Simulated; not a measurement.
# Rb4O4V2, PBE +U: a self-consistent calculation at fixed positions

Program: an electronic-structure code (development build), plane waves with its own PAW datasets. The cell is a known structure type with other elements put in, at an estimated volume. It was generated, and needn't be a real material.

## Input

Lengths are in Å, energies in eV and positions fractional. Keys for the starting density, mixing and convergence are left out.

```yaml
crystal:
  lattice:
    - [4.216831, 4.216831, 0.0]
    - [6.325247, 2.108416, -6.6532]
    - [2.108416, 6.325247, -6.6532]
  atoms:
    - { symbol: Rb, position: [0.1902, 0.1549, 0.1549] }
    - { symbol: Rb, position: [0.6902, 0.6549, 0.6549] }
    - { symbol: Rb, position: [0.3098, 0.3451, 0.3451] }
    - { symbol: Rb, position: [0.8098, 0.8451, 0.8451] }
    - { symbol: O, position: [0.2546, 0.8727, 0.8727] }
    - { symbol: O, position: [0.7546, 0.3727, 0.3727] }
    - { symbol: O, position: [0.2454, 0.6273, 0.6273] }
    - { symbol: O, position: [0.7454, 0.1273, 0.1273] }
    - { symbol: V, position: [0.0, 0.0, 0.0], spin: 2.0 }
    - { symbol: V, position: [0.5, 0.5, 0.5], spin: 2.0 }
kpoints:
  mp_grid: { grid: [4, 4, 4], shift: [0.0, 0.0, 0.0] }
magnetization:
  spin_polarized: true
scf:
  occupations: { method: fermi_dirac, width: 0.0658 }
hamiltonian:
  pseudopotentials: { kind: paw }
  xc: pbe
  hubbard:
    projectors: all-electron-ortho-atomic
    sites: [{ species: V, l: d, u_eff: 6.93 }, { species: O, l: p, u_eff: 0.0 }]
    v: [{ species: [V, O], l: [d, p], v: 0.4, r_cut: 2.033 }]
total_charge: -1
basis:
  ecutwfc: 420
```

## Result

- Free energy: -21152.6082 eV per cell, -2115.2608 eV per atom (its zero depends on the PAW datasets)
- Energy extrapolated to zero smearing: -21152.5931 eV per cell
- Valence electrons: 87
- k-points at the start of the run: 21
- Spin: collinear
- Total spin moment of the cell: about 4.9 μB

Electrons near each atom are the smooth valence density's integral over a sphere (radii in Å: Rb 1.40, O 0.95, V 1.40). The spheres may overlap, only waves up to 11 Å⁻¹ are summed, and the values aren't ionic charges. The spin moments are the program's own, from other spheres that don't overlap.

| Atom | Electrons | Spin moment, μB |
|---|---|---|
| Rb 1 | 7.51 | 0.01 |
| Rb 2 | 7.51 | 0.01 |
| Rb 3 | 7.51 | 0.01 |
| Rb 4 | 7.51 | 0.01 |
| O 5 | 5.75 | -0.08 |
| O 6 | 5.75 | -0.08 |
| O 7 | 5.75 | -0.08 |
| O 8 | 5.75 | -0.08 |
| V 9 | 13.51 | 1.39 |
| V 10 | 13.51 | 1.39 |

Long-wave Fourier components of the smooth valence density, as its integral over the cell times exp(-iG·r), in electrons:

| h k l | d, Å | Re | Im |
|---|---|---|---|
| 0 1 1 | 6.653 | 11.9 | 0.00 |
| 1 0 1 | 4.020 | 21.8 | 0.00 |
| 1 1 0 | 4.020 | 21.8 | 0.00 |
| 1 1 2 | 4.020 | 21.8 | 0.00 |
| 1 2 1 | 4.020 | 21.8 | 0.00 |
| 0 2 2 | 3.327 | -15.5 | 0.00 |
| 1 2 3 | 3.056 | 19.8 | 0.00 |
| 1 3 2 | 3.056 | 19.8 | 0.00 |
| 1 -1 0 | 3.056 | 19.8 | 0.00 |
| 1 0 -1 | 3.056 | 19.8 | 0.00 |
| 2 2 2 | 2.982 | 51.3 | 0.00 |
| 0 1 -1 | 2.982 | 51.3 | 0.00 |
| 0 2 0 | 2.721 | 9.28 | 0.00 |
| 2 3 3 | 2.721 | 9.28 | 0.00 |

This state isn't known to be the ground state.
